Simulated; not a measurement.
# Cl4Se4Hg6, PBE: a self-consistent calculation at fixed positions

Program: an electronic-structure code (development build), plane waves with its own PAW datasets. The cell is a slab in vacuum. It was generated, and needn't be a real material.

## Input

Lengths are in Å, energies in eV and positions fractional. Keys for the starting density, mixing and convergence are left out.

```yaml
crystal:
  lattice:
    - [7.959173, 0.0, 0.0]
    - [-2.620881, 7.510773, 0.0]
    - [0.0, 0.0, 14.490291]
  atoms:
    - { symbol: Cl, position: [0.202714, 0.863566, 0.180793] }
    - { symbol: Cl, position: [0.940244, 0.048198, 0.374286] }
    - { symbol: Cl, position: [0.47275, 0.620837, 0.360673] }
    - { symbol: Cl, position: [0.634891, 0.353866, 0.15699] }
    - { symbol: Se, position: [0.464396, 0.135899, 0.418605] }
    - { symbol: Se, position: [0.945445, 0.550284, 0.384699] }
    - { symbol: Se, position: [0.707823, 0.867312, 0.133791] }
    - { symbol: Se, position: [0.120907, 0.330029, 0.162515] }
    - { symbol: Hg, position: [0.639071, 0.051627, 0.273855] }
    - { symbol: Hg, position: [0.223719, 0.12412, 0.036255] }
    - { symbol: Hg, position: [0.272872, 0.265333, 0.293507] }
    - { symbol: Hg, position: [0.880089, 0.710903, 0.245876] }
    - { symbol: Hg, position: [0.2287, 0.823409, 0.42487] }
    - { symbol: Hg, position: [0.383227, 0.613851, 0.131728] }
kpoints:
  mp_grid: { grid: [3, 3, 1], shift: [0.0, 0.0, 0.0] }
magnetization:
  spin_polarized: false
scf:
  occupations: { method: fermi_dirac }
  lower_state_search: "off"
hamiltonian:
  pseudopotentials: { kind: paw }
  xc: pbe
basis:
  ecutwfc: 420
```

## Result

- Free energy: -109077.8572 eV per cell, -7791.2755 eV per atom (its zero depends on the PAW datasets)
- Energy extrapolated to zero smearing: -109077.7456 eV per cell
- Valence electrons: 212
- k-points at the start of the run: 5
- Spin: not polarised

Electrons near each atom are the smooth valence density's integral over a sphere (radii in Å: Cl 1.28, Se 1.40, Hg 1.40). The spheres may overlap, only waves up to 11 Å⁻¹ are summed, and the values aren't ionic charges.

| Atom | Electrons |
|---|---|
| Cl 1 | 6.16 |
| Cl 2 | 6.12 |
| Cl 3 | 6.10 |
| Cl 4 | 6.11 |
| Se 5 | 14.83 |
| Se 6 | 14.79 |
| Se 7 | 14.84 |
| Se 8 | 14.94 |
| Hg 9 | 18.41 |
| Hg 10 | 18.40 |
| Hg 11 | 18.51 |
| Hg 12 | 18.51 |
| Hg 13 | 18.48 |
| Hg 14 | 18.46 |

Long-wave Fourier components of the smooth valence density, as its integral over the cell times exp(-iG·r), in electrons:

| h k l | d, Å | Re | Im |
|---|---|---|---|
| 0 0 1 | 14.490 | -2.27 | -150 |
| 1 0 0 | 7.515 | -5.56 | -33.9 |
| 0 1 0 | 7.511 | 18.6 | 2.80 |
| 0 0 2 | 7.245 | -32.1 | 3.79 |
| 1 0 1 | 6.671 | -11.3 | -1.00 |
| 1 0 -1 | 6.671 | 7.09 | -6.89 |
| 0 1 1 | 6.668 | 1.76 | -13.4 |
| 0 1 -1 | 6.668 | -7.32 | -2.60 |
| 1 -1 0 | 6.487 | 10.3 | -7.68 |
| 1 -1 1 | 5.921 | 44.0 | 21.5 |
| 1 -1 -1 | 5.921 | 34.9 | 39.4 |
| 1 0 2 | 5.216 | -1.25 | -23.2 |
| 1 0 -2 | 5.216 | -5.14 | -35.4 |
| 0 1 2 | 5.215 | 16.8 | 8.71 |

This state isn't known to be the ground state.
